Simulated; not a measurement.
# CaF6Pd, LDA with spin-orbit coupling: a self-consistent calculation at fixed positions

Program: an electronic-structure code (development build), plane waves with its own PAW datasets. The cell is strained, with displaced atoms. It was generated, and needn't be a real material.

## Input

Lengths are in Å, energies in eV and positions fractional. Keys for the starting density, mixing and convergence are left out.

```yaml
crystal:
  lattice:
    - [2.533699, 4.414426, 0.001789]
    - [-2.53972, 4.417903, 0.00146]
    - [-2.537405, 1.475547, 4.790876]
  atoms:
    - { symbol: Ca, position: [0.531265, 0.992588, 0.477131] }
    - { symbol: F, position: [0.284719, 0.852644, 0.788217] }
    - { symbol: F, position: [0.87634, 0.484798, 0.773963] }
    - { symbol: F, position: [0.663376, 0.121738, 0.777179] }
    - { symbol: F, position: [0.726024, 0.21368, 0.184441] }
    - { symbol: F, position: [0.119629, 0.577543, 0.176704] }
    - { symbol: F, position: [0.349611, 0.848015, 0.210322] }
    - { symbol: Pd, position: [0.989555, 0.014264, 0.984799], spin: 1, spin_axis: [-0.45161, 0.26262, 0.85269] }
kpoints:
  mp_grid: { grid: [4, 5, 4], shift: [0.0, 0.5, 0.0] }
magnetization:
  noncollinear: true
  spin_orbit: true
scf:
  occupations: { method: fermi_dirac, width: 0.0102 }
hamiltonian:
  pseudopotentials: { kind: paw_fr }
  xc: lda
basis:
  ecutwfc: 420
```

## Result

- Free energy: -13381.5195 eV per cell, -1672.6899 eV per atom (its zero depends on the PAW datasets)
- Energy extrapolated to zero smearing: -13381.5195 eV per cell
- Valence electrons: 70
- k-points at the start of the run: 80
- Spin: spinor wavefunctions, with every site's spin moment under 0.01 μB

Electrons near each atom are the smooth valence density's integral over a sphere (radii in Å: Ca 1.40, F 0.96, Pd 1.40). The spheres may overlap, only waves up to 11 Å⁻¹ are summed, and the values aren't ionic charges.

| Atom | Electrons |
|---|---|
| Ca 1 | 8.79 |
| F 2 | 6.68 |
| F 3 | 6.76 |
| F 4 | 6.85 |
| F 5 | 6.69 |
| F 6 | 6.85 |
| F 7 | 6.79 |
| Pd 8 | 19.52 |

Long-wave Fourier components of the smooth valence density, as its integral over the cell times exp(-iG·r), in electrons:

| h k l | d, Å | Re | Im |
|---|---|---|---|
| 0 0 1 | 4.790 | 17.6 | 1.40 |
| 1 1 0 | 4.221 | 14.0 | -0.45 |
| 0 1 1 | 4.209 | 8.54 | 1.29 |
| 1 0 0 | 4.205 | 6.64 | 2.74 |
| 1 1 1 | 3.764 | 26.7 | -1.89 |
| 0 1 0 | 3.753 | 21.0 | 1.08 |
| 1 0 -1 | 3.750 | 26.2 | -3.34 |
| 1 1 -1 | 2.786 | 13.4 | 1.77 |
| 0 1 2 | 2.784 | 13.2 | 3.77 |
| 1 0 1 | 2.783 | 10.5 | 1.17 |
| 1 2 1 | 2.548 | 2.56 | 2.12 |
| 2 1 0 | 2.545 | 0.59 | 0.11 |
| 1 -1 -1 | 2.537 | 1.32 | -1.98 |
| 1 1 2 | 2.410 | 4.22 | 1.37 |

This state isn't known to be the ground state.
